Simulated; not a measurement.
# Hg2Pd6O8, PBE: a self-consistent calculation at fixed positions

Program: an electronic-structure code (development build), plane waves with its own PAW datasets. The cell is disordered. It was generated, and needn't be a real material.

## Input

Lengths are in Å, energies in eV and positions fractional. Keys for the starting density, mixing and convergence are left out.

```yaml
crystal:
  lattice:
    - [6.158336, -1.398213, 1.139141]
    - [0.711354, 6.772502, 0.497622]
    - [0.835923, -0.91243, 4.804555]
  atoms:
    - { symbol: Hg, position: [0.084356, 0.120304, 0.300134] }
    - { symbol: Hg, position: [0.619714, 0.549949, 0.789699] }
    - { symbol: Pd, position: [0.995549, 0.637735, 0.340157] }
    - { symbol: Pd, position: [0.065131, 0.673587, 0.813897] }
    - { symbol: Pd, position: [0.576724, 0.691969, 0.327426] }
    - { symbol: Pd, position: [0.396436, 0.878116, 0.961831] }
    - { symbol: Pd, position: [0.3512, 0.341286, 0.540213] }
    - { symbol: Pd, position: [0.738119, 0.057459, 0.118091] }
    - { symbol: O, position: [0.936307, 0.924323, 0.667829] }
    - { symbol: O, position: [0.267766, 0.865513, 0.450157] }
    - { symbol: O, position: [0.711326, 0.951552, 0.550214] }
    - { symbol: O, position: [0.25807, 0.4114, 0.148949] }
    - { symbol: O, position: [0.097903, 0.108363, 0.803319] }
    - { symbol: O, position: [0.454784, 0.036815, 0.558108] }
    - { symbol: O, position: [0.642668, 0.23836, 0.833866] }
    - { symbol: O, position: [0.986002, 0.381716, 0.60414] }
kpoints:
  mp_grid: { grid: [3, 3, 4], shift: [0.0, 0.0, 0.5] }
magnetization:
  spin_polarized: false
scf:
  occupations: { method: fermi_dirac }
  lower_state_search: "off"
hamiltonian:
  pseudopotentials: { kind: paw }
  xc: pbe
basis:
  ecutwfc: 420
```

## Result

- Free energy: -73971.7067 eV per cell, -4623.2317 eV per atom (its zero depends on the PAW datasets)
- Energy extrapolated to zero smearing: -73971.4559 eV per cell
- Valence electrons: 196
- k-points at the start of the run: 18
- Spin: not polarised

Electrons near each atom are the smooth valence density's integral over a sphere (radii in Å: Hg 1.40, Pd 1.40, O 0.95). The spheres may overlap, only waves up to 11 Å⁻¹ are summed, and the values aren't ionic charges.

| Atom | Electrons |
|---|---|
| Hg 1 | 18.73 |
| Hg 2 | 18.75 |
| Pd 3 | 17.28 |
| Pd 4 | 17.27 |
| Pd 5 | 17.26 |
| Pd 6 | 17.23 |
| Pd 7 | 17.13 |
| Pd 8 | 17.18 |
| O 9 | 5.47 |
| O 10 | 5.46 |
| O 11 | 5.45 |
| O 12 | 5.41 |
| O 13 | 5.42 |
| O 14 | 5.41 |
| O 15 | 5.38 |
| O 16 | 5.44 |

Long-wave Fourier components of the smooth valence density, as its integral over the cell times exp(-iG·r), in electrons:

| h k l | d, Å | Re | Im |
|---|---|---|---|
| 0 1 0 | 6.779 | 5.45 | 18.4 |
| 1 0 0 | 5.936 | -0.49 | -5.40 |
| 1 -1 0 | 4.638 | 11.0 | 4.02 |
| 0 0 1 | 4.593 | -12.9 | 0.47 |
| 1 0 1 | 4.526 | -9.05 | 0.70 |
| 1 1 0 | 4.311 | -5.39 | -1.56 |
| 1 -1 1 | 3.983 | -0.03 | -1.63 |
| 0 1 -1 | 3.914 | 13.2 | 22.0 |
| 0 1 1 | 3.700 | 9.86 | -7.95 |
| 1 1 1 | 3.578 | 10.2 | 5.35 |
| 0 2 0 | 3.389 | 6.57 | -24.7 |
| 1 0 -1 | 3.120 | -5.29 | 16.8 |
| 2 0 1 | 3.057 | -13.5 | -1.65 |
| 1 -2 0 | 3.041 | -27.5 | 44.2 |

This state isn't known to be the ground state.
